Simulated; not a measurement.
# SrAs2Cu4, r2SCAN: a self-consistent calculation at fixed positions

Program: an electronic-structure code (development build), plane waves with its own PAW datasets. The cell matches entry 1521016 of the Crystallography Open Database, at 1.006 times its volume per atom.

## Input

Lengths are in Å, energies in eV and positions fractional. Keys for the starting density, mixing and convergence are left out.

```yaml
crystal:
  lattice:
    - [2.10544108, 1.21557538, 7.83199035]
    - [-2.10544108, 1.21557538, 7.83199035]
    - [0.0, -2.43115076, 7.83199035]
  atoms:
    - { symbol: Sr, position: [0.0, 0.0, 0.0] }
    - { symbol: As, position: [0.2474, 0.2474, 0.2474] }
    - { symbol: As, position: [0.7526, 0.7526, 0.7526] }
    - { symbol: Cu, position: [0.1434, 0.1434, 0.1434] }
    - { symbol: Cu, position: [0.8566, 0.8566, 0.8566] }
    - { symbol: Cu, position: [0.4385, 0.4385, 0.4385] }
    - { symbol: Cu, position: [0.5615, 0.5615, 0.5615] }
kpoints:
  mp_grid: { grid: [5, 5, 5], shift: [0.5, 0.5, 0.5] }
magnetization:
  spin_polarized: false
scf:
  occupations: { method: fermi_dirac }
  lower_state_search: "off"
hamiltonian:
  pseudopotentials: { kind: paw }
  xc: r2scan
basis:
  ecutwfc: 500
```

## Result

- Free energy: -39812.0223 eV per cell, -5687.4318 eV per atom (its zero depends on the PAW datasets)
- Energy extrapolated to zero smearing: -39811.9981 eV per cell
- Valence electrons: 116
- k-points at the start of the run: 19
- Spin: not polarised

Electrons near each atom are the smooth valence density's integral over a sphere (radii in Å: Sr 1.40, As 1.40, Cu 1.40). The spheres may overlap, only waves up to 11 Å⁻¹ are summed, and the values aren't ionic charges.

| Atom | Electrons |
|---|---|
| Sr 1 | 8.05 |
| As 2 | 14.34 |
| As 3 | 14.34 |
| Cu 4 | 18.64 |
| Cu 5 | 18.64 |
| Cu 6 | 18.67 |
| Cu 7 | 18.67 |

Long-wave Fourier components of the smooth valence density, as its integral over the cell times exp(-iG·r), in electrons:

| h k l | d, Å | Re | Im |
|---|---|---|---|
| 1 1 1 | 7.832 | -40.2 | 0.00 |
| 2 2 2 | 3.916 | -18.6 | 0.00 |
| 0 1 0 | 3.604 | -3.64 | 0.00 |
| 1 0 0 | 3.604 | -3.64 | 0.00 |
| 0 0 1 | 3.604 | -3.64 | 0.00 |
| 0 1 1 | 3.483 | -1.57 | 0.00 |
| 1 0 1 | 3.483 | -1.57 | 0.00 |
| 1 1 0 | 3.483 | -1.57 | 0.00 |
| 1 1 2 | 3.098 | -0.40 | 0.00 |
| 1 2 1 | 3.098 | -0.40 | 0.00 |
| 2 1 1 | 3.098 | -0.40 | 0.00 |
| 1 2 2 | 2.881 | 10.2 | 0.00 |
| 2 1 2 | 2.881 | 10.2 | 0.00 |
| 2 2 1 | 2.881 | 10.2 | 0.00 |

This state isn't known to be the ground state.
